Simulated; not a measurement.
# PdPtF6, PBE +U with spin-orbit coupling: a self-consistent calculation at fixed positions

Program: an electronic-structure code (development build), plane waves with its own PAW datasets. The cell is strained, with displaced atoms. It was generated, and needn't be a real material.

## Input

Lengths are in Å, energies in eV and positions fractional. Keys for the starting density, mixing and convergence are left out.

```yaml
crystal:
  lattice:
    - [5.029531, 0.108837, -0.04996]
    - [-2.420509, 4.433547, 0.033196]
    - [-0.110159, -2.982987, 4.86133]
  atoms:
    - { symbol: Pd, position: [0.000265, 0.996646, 0.991691], spin: 1, spin_axis: [0.99972, 0.02163, -0.00993] }
    - { symbol: Pt, position: [0.491723, 0.998625, 0.499627] }
    - { symbol: F, position: [0.27145, 0.162702, 0.733098] }
    - { symbol: F, position: [0.563371, 0.843967, 0.730198] }
    - { symbol: F, position: [0.874705, 0.453346, 0.736964] }
    - { symbol: F, position: [0.723338, 0.835393, 0.261841] }
    - { symbol: F, position: [0.420352, 0.150532, 0.264558] }
    - { symbol: F, position: [0.09855, 0.530243, 0.261639] }
kpoints:
  mp_grid: { grid: [4, 5, 4], shift: [0.5, 0.0, 0.5] }
magnetization:
  noncollinear: true
  spin_orbit: true
scf:
  occupations: { method: gaussian, width: 0.1013 }
hamiltonian:
  pseudopotentials: { kind: paw_fr }
  xc: pbe
  hubbard:
    projectors: all-electron-ortho-atomic
    sites: [{ species: Pd, l: d, u_eff: 0.59 }]
basis:
  ecutwfc: 420
```

## Result

- Free energy: -24376.2213 eV per cell, -3047.0277 eV per atom (its zero depends on the PAW datasets)
- Energy extrapolated to zero smearing: -24376.2213 eV per cell
- Valence electrons: 78
- k-points at the start of the run: 80
- Spin: spinor wavefunctions
- Total spin moment of the cell: about (1.6, -0.6, -1.0) μB

Electrons near each atom are the smooth valence density's integral over a sphere (radii in Å: Pd 1.40, Pt 1.40, F 0.96). The spheres may overlap, only waves up to 11 Å⁻¹ are summed, and the values aren't ionic charges. The spin moments are the program's own, under a smooth weight round each atom that overlaps its neighbours', so an atom can show some of a neighbour's spin and they needn't add up to the total.

| Atom | Electrons | Spin moment (x, y, z), μB |
|---|---|---|
| Pd 1 | 16.79 | 1.05, -0.33, -0.63 |
| Pt 2 | 17.58 | 0.07, -0.06, -0.05 |
| F 3 | 6.71 | 0.09, -0.04, -0.05 |
| F 4 | 6.73 | 0.09, -0.03, -0.05 |
| F 5 | 6.69 | 0.08, -0.03, -0.06 |
| F 6 | 6.67 | 0.08, -0.03, -0.05 |
| F 7 | 6.72 | 0.10, -0.03, -0.06 |
| F 8 | 6.67 | 0.09, -0.03, -0.06 |

Eigenvalues of the Hubbard occupation matrices (spin and orbital together):

- Pd 1 4d: 0.28 0.28 0.96 0.97 0.98 0.98 0.99 0.99 0.99 0.99

Long-wave Fourier components of the smooth valence density, as the integral over the cell of the density times exp(-iG·r), in electrons:

| h k l | d, Å | Re | Im |
|---|---|---|---|
| 0 0 1 | 4.866 | -3.00 | 0.66 |
| 0 1 -1 | 4.282 | -3.19 | -0.50 |
| 1 0 0 | 4.253 | -2.90 | -0.51 |
| 1 -1 0 | 4.152 | -2.80 | -1.20 |
| 1 0 -1 | 3.836 | 27.5 | 0.68 |
| 0 1 0 | 3.829 | 27.3 | -0.05 |
| 1 -1 1 | 3.679 | 26.7 | 0.76 |
| 0 1 -2 | 2.825 | 19.9 | -0.22 |
| 1 -1 -1 | 2.811 | 19.9 | -0.30 |
| 1 0 1 | 2.805 | 20.4 | 0.55 |
| 1 1 -1 | 2.619 | 5.08 | -1.02 |
| 1 -2 1 | 2.523 | 4.48 | 0.13 |
| 2 -1 0 | 2.513 | 4.84 | -0.27 |
| 1 0 -2 | 2.461 | 3.52 | -1.96 |

This state isn't known to be the ground state.
